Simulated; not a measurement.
# P2Ni2Ba, r2SCAN0: a self-consistent calculation at fixed positions

Program: an electronic-structure code (development build), plane waves with its own PAW datasets. The cell is a crystal's, with a point defect. It was generated, and needn't be a real material.

## Input

Lengths are in Å, energies in eV and positions fractional. Keys for the starting density, mixing and convergence are left out.

```yaml
crystal:
  lattice:
    - [0.063826, 3.971446, -0.034454]
    - [3.880766, 0.063826, 0.015211]
    - [1.954009, 2.059058, -4.751708]
  atoms:
    - { symbol: P, position: [0.375355, 0.365824, 0.251884] }
    - { symbol: P, position: [0.648142, 0.64028, 0.736244] }
    - { symbol: Ni, position: [0.776264, 0.222833, 0.507141] }
    - { symbol: Ni, position: [0.251897, 0.744183, 0.498457] }
    - { symbol: Ba, position: [0.01098, 0.017087, 0.976297] }
kpoints:
  mp_grid: { grid: [3, 3, 2], shift: [0, 0, 0] }
magnetization:
  spin_polarized: false
scf:
  occupations: { method: methfessel_paxton, width: 0.2507 }
hamiltonian:
  pseudopotentials: { kind: paw }
  xc: r2scan0
basis:
  ecutwfc: 500
```

## Result

The hybrid ran on the mesh above. Its free energy and density were then corrected to a 5×5×4 mesh, by adding the change that an r2SCAN run showed between the two meshes.

- Free energy: -19169.3981 eV per cell, -3833.8796 eV per atom (its zero depends on the PAW datasets)
- Valence electrons: 56
- k-points at the start of the run: 10
- Spin: not polarised

Electrons near each atom are the smooth valence density's integral over a sphere (radii in Å: P 1.39, Ni 1.38, Ba 1.40). The spheres may overlap, only waves up to 11 Å⁻¹ are summed, and the values aren't ionic charges.

| Atom | Electrons |
|---|---|
| P 1 | 4.92 |
| P 2 | 5.10 |
| Ni 3 | 18.29 |
| Ni 4 | 18.24 |
| Ba 5 | 7.66 |

Long-wave Fourier components of the smooth valence density, as its integral over the cell times exp(-iG·r), in electrons:

| h k l | d, Å | Re | Im |
|---|---|---|---|
| 0 0 1 | 4.741 | -26.1 | 1.49 |
| 1 0 1 | 3.685 | -1.99 | 0.85 |
| 1 0 0 | 3.639 | 3.73 | -0.28 |
| 0 1 0 | 3.601 | 3.44 | -0.23 |
| 0 1 1 | 3.580 | -0.10 | 0.02 |
| 1 1 1 | 2.821 | -20.6 | -0.20 |
| 1 -1 0 | 2.730 | -19.9 | 4.92 |
| 1 0 2 | 2.494 | 7.00 | 0.09 |
| 0 1 -1 | 2.460 | 1.40 | -0.92 |
| 1 0 -1 | 2.452 | 2.45 | -0.54 |
| 0 1 2 | 2.441 | 3.82 | 0.48 |
| 1 1 2 | 2.431 | 26.5 | -0.23 |
| 1 1 0 | 2.417 | 26.1 | 0.06 |
| 1 -1 1 | 2.385 | 25.0 | -4.61 |

This state isn't known to be the ground state.
